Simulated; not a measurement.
# HgGeCu2S4, r2SCANh: a self-consistent calculation at fixed positions

Program: an electronic-structure code (development build), plane waves with its own PAW datasets. The cell is a known structure type with other elements put in, at an estimated volume. It was generated, and needn't be a real material.

## Input

Lengths are in Å, energies in eV and positions fractional. Keys for the starting density, mixing and convergence are left out.

```yaml
crystal:
  lattice:
    - [0.0, 5.462006, 0.0]
    - [5.462006, 0.0, 0.0]
    - [2.731003, 2.731003, -5.315369]
  atoms:
    - { symbol: Hg, position: [0.0, 0.0, 0.0] }
    - { symbol: Ge, position: [0.5, 0.5, 0.0] }
    - { symbol: Cu, position: [0.25, 0.75, 0.5] }
    - { symbol: Cu, position: [0.75, 0.25, 0.5] }
    - { symbol: S, position: [0.60342, 0.60342, 0.27356] }
    - { symbol: S, position: [0.39658, 0.87698, 0.72644] }
    - { symbol: S, position: [0.12302, 0.12302, 0.27356] }
    - { symbol: S, position: [0.87698, 0.39658, 0.72644] }
kpoints:
  mp_grid: { grid: [2, 2, 2], shift: [0, 0, 0] }
magnetization:
  spin_polarized: false
scf:
  occupations: { method: fermi_dirac }
hamiltonian:
  pseudopotentials: { kind: paw }
  xc: r2scanh
basis:
  ecutwfc: 500
```

## Result

The hybrid ran on the mesh above. Its free energy and density were then corrected to a 4×4×4 mesh, by adding the change that an r2SCAN run showed between the two meshes.

- Free energy: -35015.6002 eV per cell, -4376.9500 eV per atom (its zero depends on the PAW datasets)
- Valence electrons: 96
- k-points at the start of the run: 4
- Spin: not polarised

Electrons near each atom are the smooth valence density's integral over a sphere (radii in Å: Hg 1.40, Ge 1.40, Cu 1.40, S 1.32). The spheres may overlap, only waves up to 11 Å⁻¹ are summed, and the values aren't ionic charges.

| Atom | Electrons |
|---|---|
| Hg 1 | 18.74 |
| Ge 2 | 12.95 |
| Cu 3 | 18.89 |
| Cu 4 | 18.89 |
| S 5 | 5.45 |
| S 6 | 5.45 |
| S 7 | 5.45 |
| S 8 | 5.45 |

Long-wave Fourier components of the smooth valence density, as its integral over the cell times exp(-iG·r), in electrons:

| h k l | d, Å | Re | Im |
|---|---|---|---|
| 0 0 1 | 5.315 | -8.36 | 0.00 |
| 0 1 0 | 4.858 | 4.00 | 0.00 |
| 0 1 1 | 4.858 | 4.00 | 0.00 |
| 1 0 0 | 4.858 | 4.00 | 0.00 |
| 1 0 1 | 4.858 | 4.00 | 0.00 |
| 1 1 1 | 3.862 | -6.57 | 0.00 |
| 1 -1 0 | 3.862 | -6.57 | 0.00 |
| 1 1 0 | 3.124 | 52.4 | -11.0 |
| 1 1 2 | 3.124 | 52.4 | 11.0 |
| 1 -1 1 | 3.124 | 52.4 | -11.0 |
| 1 -1 -1 | 3.124 | 52.4 | 11.0 |
| 0 1 2 | 2.973 | 3.52 | 0.00 |
| 0 1 -1 | 2.973 | 3.52 | 0.00 |
| 1 0 2 | 2.973 | 3.52 | 0.00 |

This state isn't known to be the ground state.
